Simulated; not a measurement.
# Se4Ca2, PBE: a self-consistent calculation at fixed positions

Program: an electronic-structure code (development build), plane waves with its own PAW datasets. The cell is a known structure type with other elements put in, then strained and with its atoms displaced. It was generated, and needn't be a real material.

## Input

Lengths are in Å, energies in eV and positions fractional. Keys for the starting density, mixing and convergence are left out.

```yaml
crystal:
  lattice:
    - [6.36973, 0.070045, 0.238057]
    - [0.073098, 6.31287, 0.092123]
    - [0.156993, 0.058215, 4.20603]
  atoms:
    - { symbol: Se, position: [0.283525, 0.338837, 0.995611] }
    - { symbol: Se, position: [0.718402, 0.687169, 0.003005] }
    - { symbol: Se, position: [0.775343, 0.168161, 0.494618] }
    - { symbol: Se, position: [0.229092, 0.834269, 0.509985] }
    - { symbol: Ca, position: [0.002723, 0.998429, 0.008959] }
    - { symbol: Ca, position: [0.501305, 0.504781, 0.520416] }
kpoints:
  mp_grid: { grid: [3, 3, 4], shift: [0.0, 0.5, 0.5] }
magnetization:
  spin_polarized: false
scf:
  occupations: { method: fermi_dirac }
  lower_state_search: "off"
hamiltonian:
  pseudopotentials: { kind: paw }
  xc: pbe
basis:
  ecutwfc: 420
```

## Result

- Free energy: -25513.1128 eV per cell, -4252.1855 eV per atom (its zero depends on the PAW datasets)
- Energy extrapolated to zero smearing: -25512.9827 eV per cell
- Valence electrons: 84
- k-points at the start of the run: 18
- Spin: not polarised

Electrons near each atom are the smooth valence density's integral over a sphere (radii in Å: Se 1.40, Ca 1.40). The spheres may overlap, only waves up to 11 Å⁻¹ are summed, and the values aren't ionic charges.

| Atom | Electrons |
|---|---|
| Se 1 | 14.88 |
| Se 2 | 14.87 |
| Se 3 | 14.87 |
| Se 4 | 14.89 |
| Ca 5 | 8.68 |
| Ca 6 | 8.72 |

Long-wave Fourier components of the smooth valence density, as its integral over the cell times exp(-iG·r), in electrons:

| h k l | d, Å | Re | Im |
|---|---|---|---|
| 1 0 0 | 6.355 | -1.70 | -0.10 |
| 0 1 0 | 6.310 | 1.20 | 1.31 |
| 1 1 0 | 4.526 | 18.9 | 0.95 |
| 1 -1 0 | 4.431 | 19.2 | 2.02 |
| 0 0 1 | 4.196 | 0.05 | 1.00 |
| 1 0 1 | 3.627 | 6.17 | -1.29 |
| 0 1 1 | 3.539 | -10.6 | -0.23 |
| 0 1 -1 | 3.451 | -9.53 | 1.94 |
| 1 0 -1 | 3.388 | 2.46 | 1.07 |
| 1 1 1 | 3.194 | -38.3 | 2.85 |
| 2 0 0 | 3.178 | -30.4 | 0.57 |
| 0 2 0 | 3.155 | -12.4 | 2.06 |
| 1 -1 1 | 3.098 | 39.2 | 1.46 |
| 1 -1 -1 | 2.998 | 37.4 | 0.95 |

This state isn't known to be the ground state.
